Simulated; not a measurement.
# Mo4Se8Ga, PBE: a self-consistent calculation at fixed positions

Program: an electronic-structure code (development build), plane waves with its own PAW datasets. The cell is strained, with displaced atoms. It was generated, and needn't be a real material. It carries a charge of -2 e.

## Input

Lengths are in Å, energies in eV and positions fractional. Keys for the starting density, mixing and convergence are left out.

```yaml
crystal:
  lattice:
    - [3.667103, 2.118125, 5.863285]
    - [-3.581089, 2.089825, 5.820009]
    - [0.018499, -4.023279, 5.775424]
  atoms:
    - { symbol: Mo, position: [0.400962, 0.401296, 0.412546], spin: 2.0 }
    - { symbol: Mo, position: [0.39703, 0.805884, 0.390477], spin: 2.0 }
    - { symbol: Mo, position: [0.402676, 0.400199, 0.799185], spin: 2.0 }
    - { symbol: Mo, position: [0.803524, 0.401622, 0.396622], spin: 2.0 }
    - { symbol: Se, position: [0.635649, 0.633015, 0.63583] }
    - { symbol: Se, position: [0.639601, 0.085487, 0.643845] }
    - { symbol: Se, position: [0.643859, 0.636696, 0.092367] }
    - { symbol: Se, position: [0.091899, 0.638708, 0.638336] }
    - { symbol: Se, position: [0.144105, 0.14689, 0.1236] }
    - { symbol: Se, position: [0.143707, 0.587889, 0.127186] }
    - { symbol: Se, position: [0.127137, 0.143732, 0.584139] }
    - { symbol: Se, position: [0.586835, 0.13905, 0.145024] }
    - { symbol: Ga, position: [0.00582, 0.004223, 0.991755] }
kpoints:
  mp_grid: { grid: [3, 3, 3], shift: [0.0, 0.0, 0.0] }
magnetization:
  spin_polarized: true
scf:
  occupations: { method: fermi_dirac }
hamiltonian:
  pseudopotentials: { kind: paw }
  xc: pbe
total_charge: -2
basis:
  ecutwfc: 420
```

## Result

- Free energy: -67340.8859 eV per cell, -5180.0681 eV per atom (its zero depends on the PAW datasets)
- Energy extrapolated to zero smearing: -67340.8194 eV per cell
- Valence electrons: 199
- k-points at the start of the run: 14
- Spin: collinear, with every site's spin moment under 0.01 μB

Electrons near each atom are the smooth valence density's integral over a sphere (radii in Å: Mo 1.40, Se 1.40, Ga 1.40). The spheres may overlap, only waves up to 11 Å⁻¹ are summed, and the values aren't ionic charges.

| Atom | Electrons |
|---|---|
| Mo 1 | 13.01 |
| Mo 2 | 13.02 |
| Mo 3 | 13.09 |
| Mo 4 | 13.05 |
| Se 5 | 15.42 |
| Se 6 | 15.38 |
| Se 7 | 15.47 |
| Se 8 | 15.41 |
| Se 9 | 15.27 |
| Se 10 | 15.23 |
| Se 11 | 15.26 |
| Se 12 | 15.21 |
| Ga 13 | 12.34 |

Long-wave Fourier components of the smooth valence density, as the integral over the cell of the density times exp(-iG·r), in electrons:

| h k l | d, Å | Re | Im |
|---|---|---|---|
| 1 0 0 | 5.932 | -13.3 | -10.2 |
| 0 1 0 | 5.858 | -14.6 | -10.8 |
| 1 1 1 | 5.818 | -16.9 | 11.2 |
| 0 0 1 | 5.742 | -12.3 | -8.13 |
| 1 1 0 | 5.065 | 7.82 | -0.57 |
| 1 0 1 | 5.062 | 9.14 | 0.01 |
| 0 1 1 | 5.036 | 8.97 | 0.09 |
| 1 -1 0 | 3.624 | 15.6 | 0.96 |
| 2 1 1 | 3.616 | 15.6 | 1.29 |
| 1 2 1 | 3.573 | 16.3 | -1.97 |
| 1 0 -1 | 3.570 | 15.3 | -3.29 |
| 0 1 -1 | 3.546 | 15.1 | -0.29 |
| 1 1 2 | 3.519 | 15.9 | -0.24 |
| 2 0 1 | 3.092 | 13.9 | -9.16 |

This state isn't known to be the ground state.
